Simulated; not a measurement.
# SrGe2Au2, PBE: a self-consistent calculation at fixed positions

Program: an electronic-structure code (development build), plane waves with its own PAW datasets. The cell is strained, with displaced atoms. It was generated, and needn't be a real material.

## Input

Lengths are in Å, energies in eV and positions fractional. Keys for the starting density, mixing and convergence are left out.

```yaml
crystal:
  lattice:
    - [-0.009591, 4.591295, -0.013466]
    - [4.612785, -0.009591, -0.022609]
    - [2.32754, 2.306303, -5.329236]
  atoms:
    - { symbol: Sr, position: [0.02053, 0.943771, 0.984942] }
    - { symbol: Ge, position: [0.372954, 0.366793, 0.276193] }
    - { symbol: Ge, position: [0.629269, 0.58423, 0.721131] }
    - { symbol: Au, position: [0.696758, 0.187979, 0.528582] }
    - { symbol: Au, position: [0.250271, 0.707829, 0.534908] }
kpoints:
  mp_grid: { grid: [4, 4, 4], shift: [0.0, 0.0, 0.5] }
magnetization:
  spin_polarized: false
scf:
  occupations: { method: gaussian, width: 0.0889 }
  lower_state_search: "off"
hamiltonian:
  pseudopotentials: { kind: paw }
  xc: pbe
basis:
  ecutwfc: 420
```

## Result

- Free energy: -38434.5930 eV per cell, -7686.9186 eV per atom (its zero depends on the PAW datasets)
- Energy extrapolated to zero smearing: -38434.5904 eV per cell
- Valence electrons: 76
- k-points at the start of the run: 32
- Spin: not polarised

Electrons near each atom are the smooth valence density's integral over a sphere (radii in Å: Sr 1.40, Ge 1.40, Au 1.40). The spheres may overlap, only waves up to 11 Å⁻¹ are summed, and the values aren't ionic charges.

| Atom | Electrons |
|---|---|
| Sr 1 | 8.02 |
| Ge 2 | 12.90 |
| Ge 3 | 13.14 |
| Au 4 | 18.02 |
| Au 5 | 18.02 |

Long-wave Fourier components of the smooth valence density, as its integral over the cell times exp(-iG·r), in electrons:

| h k l | d, Å | Re | Im |
|---|---|---|---|
| 0 0 1 | 5.311 | -28.4 | 7.06 |
| 0 1 1 | 4.246 | -7.61 | 0.69 |
| 1 0 1 | 4.223 | -1.56 | -0.41 |
| 0 1 0 | 4.216 | -9.68 | 0.08 |
| 1 0 0 | 4.205 | -14.2 | -1.55 |
| 1 -1 0 | 3.261 | -0.41 | -1.56 |
| 1 1 1 | 3.247 | 0.81 | -2.45 |
| 0 1 2 | 2.822 | 23.1 | 5.02 |
| 1 0 2 | 2.812 | 16.4 | 1.49 |
| 1 0 -1 | 2.796 | 22.4 | 0.00 |
| 0 1 -1 | 2.795 | 17.0 | 2.63 |
| 1 1 2 | 2.784 | 17.2 | 2.43 |
| 1 -1 -1 | 2.782 | 19.9 | -0.53 |
| 1 -1 1 | 2.776 | 23.1 | -9.04 |

This state isn't known to be the ground state.
